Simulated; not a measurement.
# W4B8, r2SCAN: a self-consistent calculation at fixed positions

Program: an electronic-structure code (development build), plane waves with its own PAW datasets. The cell is a slab in vacuum. It was generated, and needn't be a real material.

## Input

Lengths are in Å, energies in eV and positions fractional. Keys for the starting density, mixing and convergence are left out.

```yaml
crystal:
  lattice:
    - [2.639692, 0.0, 0.0]
    - [-0.016359, -2.703035, 0.0]
    - [0.0, 0.0, 29.36350801]
  atoms:
    - { symbol: W, position: [0.057514, 0.088326, 0.28947495] }
    - { symbol: W, position: [0.473902, 0.610185, 0.40143487] }
    - { symbol: W, position: [0.938691, 0.124634, 0.52092975] }
    - { symbol: W, position: [0.356006, 0.661034, 0.63469889] }
    - { symbol: B, position: [0.533915, 0.580987, 0.32226841] }
    - { symbol: B, position: [0.960221, 0.137409, 0.44386561] }
    - { symbol: B, position: [0.404714, 0.631712, 0.55676957] }
    - { symbol: B, position: [0.859863, 0.140356, 0.6745997] }
    - { symbol: B, position: [0.04422, 0.138377, 0.36404072] }
    - { symbol: B, position: [0.454914, 0.615151, 0.48184262] }
    - { symbol: B, position: [0.893481, 0.162605, 0.59304531] }
    - { symbol: B, position: [0.314246, 0.704067, 0.71052505] }
kpoints:
  mp_grid: { grid: [7, 7, 1], shift: [0.5, 0.5, 0.0] }
magnetization:
  spin_polarized: false
scf:
  occupations: { method: fermi_dirac, width: 0.0323 }
  lower_state_search: "off"
hamiltonian:
  pseudopotentials: { kind: paw }
  xc: r2scan
efield:
  axis: 3
  dipole_correction: true
basis:
  ecutwfc: 500
```

## Result

- Free energy: -42826.2249 eV per cell, -3568.8521 eV per atom (its zero depends on the PAW datasets)
- Energy extrapolated to zero smearing: -42826.2131 eV per cell
- Valence electrons: 80
- k-points at the start of the run: 25
- Spin: not polarised

Electrons near each atom are the smooth valence density's integral over a sphere (radii in Å: W 1.40, B 1.15). The spheres may overlap, only waves up to 11 Å⁻¹ are summed, and the values aren't ionic charges.

| Atom | Electrons |
|---|---|
| W 1 | 13.27 |
| W 2 | 13.67 |
| W 3 | 13.92 |
| W 4 | 13.65 |
| B 5 | 3.54 |
| B 6 | 3.18 |
| B 7 | 3.50 |
| B 8 | 3.16 |
| B 9 | 3.46 |
| B 10 | 3.28 |
| B 11 | 3.34 |
| B 12 | 2.43 |

Long-wave Fourier components of the smooth valence density, as its integral over the cell times exp(-iG·r), in electrons:

| h k l | d, Å | Re | Im |
|---|---|---|---|
| 0 0 1 | 29.363 | -54.0 | -7.38 |
| 0 0 2 | 14.682 | 5.91 | 1.71 |
| 0 0 3 | 9.788 | 16.1 | 7.93 |
| 0 0 4 | 7.341 | -5.61 | -5.41 |
| 0 0 5 | 5.873 | -6.67 | -5.39 |
| 0 0 6 | 4.894 | 3.82 | 5.63 |
| 0 0 7 | 4.195 | 0.55 | 9.67 |
| 0 0 8 | 3.670 | 6.31 | -23.7 |
| 0 0 9 | 3.263 | -14.7 | 21.1 |
| 0 0 10 | 2.936 | 10.5 | -7.15 |
| 0 1 0 | 2.703 | 1.44 | 1.19 |
| 0 1 1 | 2.692 | -4.18 | -4.72 |
| 0 1 -1 | 2.692 | 5.25 | 2.65 |
| 0 0 11 | 2.669 | 2.03 | -2.56 |

This state isn't known to be the ground state.
